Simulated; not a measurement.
# Sn4Hf4, HSE06: a self-consistent calculation at fixed positions

Program: an electronic-structure code (development build), plane waves with its own PAW datasets. The cell is strained, with displaced atoms. It was generated, and needn't be a real material.

## Input

Lengths are in Å, energies in eV and positions fractional. Keys for the starting density, mixing and convergence are left out.

```yaml
crystal:
  lattice:
    - [5.547918, -0.001643, -0.161709]
    - [-0.001643, 5.297353, -0.023688]
    - [-0.161709, -0.023688, 5.430153]
  atoms:
    - { symbol: Sn, position: [0.838783, 0.868557, 0.847791] }
    - { symbol: Sn, position: [0.65464, 0.138573, 0.340074] }
    - { symbol: Sn, position: [0.36568, 0.663362, 0.159101] }
    - { symbol: Sn, position: [0.135532, 0.346107, 0.666664] }
    - { symbol: Hf, position: [0.136389, 0.161386, 0.15547] }
    - { symbol: Hf, position: [0.338124, 0.86072, 0.647088] }
    - { symbol: Hf, position: [0.64477, 0.336477, 0.833184] }
    - { symbol: Hf, position: [0.851288, 0.661045, 0.327643] }
kpoints:
  mp_grid: { grid: [2, 2, 2], shift: [0, 0, 0] }
magnetization:
  spin_polarized: false
scf:
  occupations: { method: fermi_dirac, width: 0.0402 }
hamiltonian:
  pseudopotentials: { kind: paw }
  xc: hse06
basis:
  ecutwfc: 420
```

## Result

The hybrid ran on the mesh above. Its free energy and density were then corrected to a 3×4×4 mesh, by adding the change that a PBE run showed between the two meshes.

- Free energy: -87000.7350 eV per cell, -10875.0919 eV per atom (its zero depends on the PAW datasets)
- Valence electrons: 160
- k-points at the start of the run: 8
- Spin: not polarised

Electrons near each atom are the smooth valence density's integral over a sphere (radii in Å: Sn 1.40, Hf 1.40). The spheres may overlap, only waves up to 11 Å⁻¹ are summed, and the values aren't ionic charges.

| Atom | Electrons |
|---|---|
| Sn 1 | 12.66 |
| Sn 2 | 12.62 |
| Sn 3 | 12.58 |
| Sn 4 | 12.62 |
| Hf 5 | 24.11 |
| Hf 6 | 24.07 |
| Hf 7 | 24.09 |
| Hf 8 | 24.11 |

Long-wave Fourier components of the smooth valence density, as its integral over the cell times exp(-iG·r), in electrons:

| h k l | d, Å | Re | Im |
|---|---|---|---|
| 1 0 0 | 5.541 | 2.06 | 1.76 |
| 0 0 1 | 5.423 | 0.67 | -1.08 |
| 0 1 0 | 5.297 | 5.47 | -1.97 |
| 1 0 -1 | 3.995 | -0.68 | 23.0 |
| 1 -1 0 | 3.831 | -0.48 | -15.2 |
| 1 1 0 | 3.827 | 0.26 | -18.2 |
| 0 1 -1 | 3.806 | -6.83 | -19.8 |
| 0 1 1 | 3.773 | 3.80 | -16.9 |
| 1 0 1 | 3.766 | 3.01 | -18.0 |
| 1 1 -1 | 3.199 | 18.8 | -21.0 |
| 1 -1 -1 | 3.181 | 18.1 | 25.7 |
| 1 -1 1 | 3.079 | 24.1 | -18.7 |
| 1 1 1 | 3.060 | 15.3 | 22.5 |
| 2 0 0 | 2.770 | -26.5 | -2.04 |

This state isn't known to be the ground state.
